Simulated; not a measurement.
# Hg2Cs2Y2Se6S, PBE: a self-consistent calculation at fixed positions

Program: an electronic-structure code (development build), plane waves with its own PAW datasets. The cell is a crystal's, with a point defect. It was generated, and needn't be a real material.

## Input

Lengths are in Å, energies in eV and positions fractional. Keys for the starting density, mixing and convergence are left out.

```yaml
crystal:
  lattice:
    - [4.203649, -0.033869, 0.010175]
    - [2.165345, -8.219062, -0.007079]
    - [-0.026499, -0.016895, -10.894833]
  atoms:
    - { symbol: Hg, position: [0.466556, 0.077894, 0.740357] }
    - { symbol: Hg, position: [0.513266, 0.917441, 0.236113] }
    - { symbol: Cs, position: [0.736679, 0.518645, 0.748477] }
    - { symbol: Cs, position: [0.245175, 0.505826, 0.258578] }
    - { symbol: "Y", position: [0.003197, 0.988938, 0.00292] }
    - { symbol: "Y", position: [0.990252, 0.995624, 0.494776] }
    - { symbol: Se, position: [0.398021, 0.253399, 0.952394] }
    - { symbol: Se, position: [0.663079, 0.743079, 0.471204] }
    - { symbol: Se, position: [0.613745, 0.750391, 0.032999] }
    - { symbol: Se, position: [0.345187, 0.239633, 0.535438] }
    - { symbol: Se, position: [0.056533, 0.901962, 0.758433] }
    - { symbol: Se, position: [0.948538, 0.100745, 0.246697] }
    - { symbol: S, position: [0.114363, 0.69744, 0.554443] }
kpoints:
  mp_grid: { grid: [5, 3, 2], shift: [0.0, 0.0, 0.0] }
magnetization:
  spin_polarized: false
scf:
  occupations: { method: fermi_dirac, width: 0.0333 }
  lower_state_search: "off"
hamiltonian:
  pseudopotentials: { kind: paw }
  xc: pbe
basis:
  ecutwfc: 420
```

## Result

- Free energy: -80393.8670 eV per cell, -6184.1436 eV per atom (its zero depends on the PAW datasets)
- Energy extrapolated to zero smearing: -80393.8670 eV per cell
- Valence electrons: 182
- k-points at the start of the run: 16
- Spin: not polarised

Electrons near each atom are the smooth valence density's integral over a sphere (radii in Å: Hg 1.40, Cs 1.40, Y 1.40, Se 1.40, S 1.32). The spheres may overlap, only waves up to 11 Å⁻¹ are summed, and the values aren't ionic charges.

| Atom | Electrons |
|---|---|
| Hg 1 | 18.73 |
| Hg 2 | 18.72 |
| Cs 3 | 6.71 |
| Cs 4 | 6.70 |
| Y 5 | 8.81 |
| Y 6 | 8.91 |
| Se 7 | 14.97 |
| Se 8 | 15.37 |
| Se 9 | 15.05 |
| Se 10 | 15.04 |
| Se 11 | 15.23 |
| Se 12 | 15.17 |
| S 13 | 5.71 |

Long-wave Fourier components of the smooth valence density, as its integral over the cell times exp(-iG·r), in electrons:

| h k l | d, Å | Re | Im |
|---|---|---|---|
| 0 0 1 | 10.895 | -4.48 | 3.50 |
| 0 1 0 | 8.201 | 59.6 | 7.31 |
| 0 1 1 | 6.562 | 13.9 | -2.69 |
| 0 1 -1 | 6.543 | -8.57 | -2.02 |
| 0 0 2 | 5.447 | -3.13 | -5.12 |
| 0 1 2 | 4.544 | -20.4 | 0.77 |
| 0 1 -2 | 4.531 | -29.2 | 7.82 |
| 0 2 0 | 4.101 | -6.70 | -4.32 |
| 1 1 0 | 4.087 | -26.3 | 2.00 |
| 1 0 0 | 4.056 | -23.2 | -3.56 |
| 0 2 1 | 3.842 | 5.39 | 6.31 |
| 0 2 -1 | 3.834 | 0.28 | 10.0 |
| 1 1 -1 | 3.832 | 22.1 | -1.63 |
| 1 1 1 | 3.822 | -12.2 | -4.86 |

This state isn't known to be the ground state.
